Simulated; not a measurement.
# Li4Be2Si2Br8, a composed functional: a self-consistent calculation at fixed positions

Program: an electronic-structure code (development build), plane waves with its own PAW datasets. The cell is a known structure type with other elements put in, then strained and with its atoms displaced. It was generated, and needn't be a real material.

## Input

Lengths are in Å, energies in eV and positions fractional. Keys for the starting density, mixing and convergence are left out.

```yaml
crystal:
  lattice:
    - [6.107746, -0.013033, 0.289898]
    - [-0.013785, 6.487079, -0.135779]
    - [0.333628, -0.168045, 8.017021]
  atoms:
    - { symbol: Li, position: [0.00339, 0.160374, 0.550967] }
    - { symbol: Li, position: [0.505488, 0.817522, 0.049782] }
    - { symbol: Li, position: [0.493214, 0.315528, 0.740374] }
    - { symbol: Li, position: [0.010678, 0.677121, 0.236732] }
    - { symbol: Be, position: [0.518809, 0.322017, 0.245862] }
    - { symbol: Be, position: [0.016493, 0.668257, 0.745885] }
    - { symbol: Si, position: [0.009506, 0.156942, 0.993546] }
    - { symbol: Si, position: [0.494568, 0.839533, 0.49785] }
    - { symbol: Br, position: [0.3459, 0.167322, 0.049596] }
    - { symbol: Br, position: [0.861272, 0.846725, 0.545411] }
    - { symbol: Br, position: [0.426993, 0.141342, 0.457357] }
    - { symbol: Br, position: [0.929406, 0.835694, 0.950404] }
    - { symbol: Br, position: [0.4093, 0.652761, 0.237879] }
    - { symbol: Br, position: [0.917648, 0.354863, 0.728217] }
    - { symbol: Br, position: [0.864185, 0.362154, 0.210406] }
    - { symbol: Br, position: [0.336568, 0.644788, 0.700912] }
kpoints:
  mp_grid: { grid: [3, 3, 3], shift: [0.5, 0.0, 0.5] }
magnetization:
  spin_polarized: false
scf:
  occupations: { method: methfessel_paxton, width: 0.1465 }
  lower_state_search: "off"
hamiltonian:
  pseudopotentials: { kind: paw }
  xc: { exchange: pbe, correlation: lyp }
basis:
  ecutwfc: 420
```

## Result

- Free energy: -24535.9318 eV per cell, -1533.4957 eV per atom (its zero depends on the PAW datasets)
- Energy extrapolated to zero smearing: -24535.9346 eV per cell
- Valence electrons: 80
- k-points at the start of the run: 14
- Spin: not polarised

Electrons near each atom are the smooth valence density's integral over a sphere (radii in Å: Li 1.40, Be 1.31, Si 1.40, Br 1.40). The spheres may overlap, only waves up to 11 Å⁻¹ are summed, and the values aren't ionic charges.

| Atom | Electrons |
|---|---|
| Li 1 | 3.68 |
| Li 2 | 3.37 |
| Li 3 | 2.72 |
| Li 4 | 2.93 |
| Be 5 | 2.35 |
| Be 6 | 2.86 |
| Si 7 | 4.04 |
| Si 8 | 4.10 |
| Br 9 | 6.40 |
| Br 10 | 6.32 |
| Br 11 | 6.50 |
| Br 12 | 6.49 |
| Br 13 | 6.37 |
| Br 14 | 6.38 |
| Br 15 | 6.38 |
| Br 16 | 6.44 |

Long-wave Fourier components of the smooth valence density, as its integral over the cell times exp(-iG·r), in electrons:

| h k l | d, Å | Re | Im |
|---|---|---|---|
| 0 0 1 | 7.987 | -0.81 | 0.11 |
| 0 1 0 | 6.483 | 0.80 | 0.65 |
| 1 0 0 | 6.090 | 1.51 | -1.71 |
| 0 1 -1 | 5.139 | -0.08 | -2.04 |
| 1 0 1 | 5.065 | 3.94 | 5.12 |
| 0 1 1 | 4.934 | -1.64 | -1.44 |
| 1 0 -1 | 4.648 | 4.64 | -7.98 |
| 1 -1 0 | 4.442 | -0.92 | 0.93 |
| 1 1 0 | 4.435 | -0.34 | -0.85 |
| 1 -1 1 | 4.046 | -0.34 | -0.06 |
| 0 0 2 | 3.994 | -0.24 | -9.46 |
| 1 1 1 | 3.939 | -3.41 | 0.47 |
| 1 1 -1 | 3.819 | 3.94 | -4.16 |
| 1 -1 -1 | 3.737 | 4.25 | -4.49 |

This state isn't known to be the ground state.
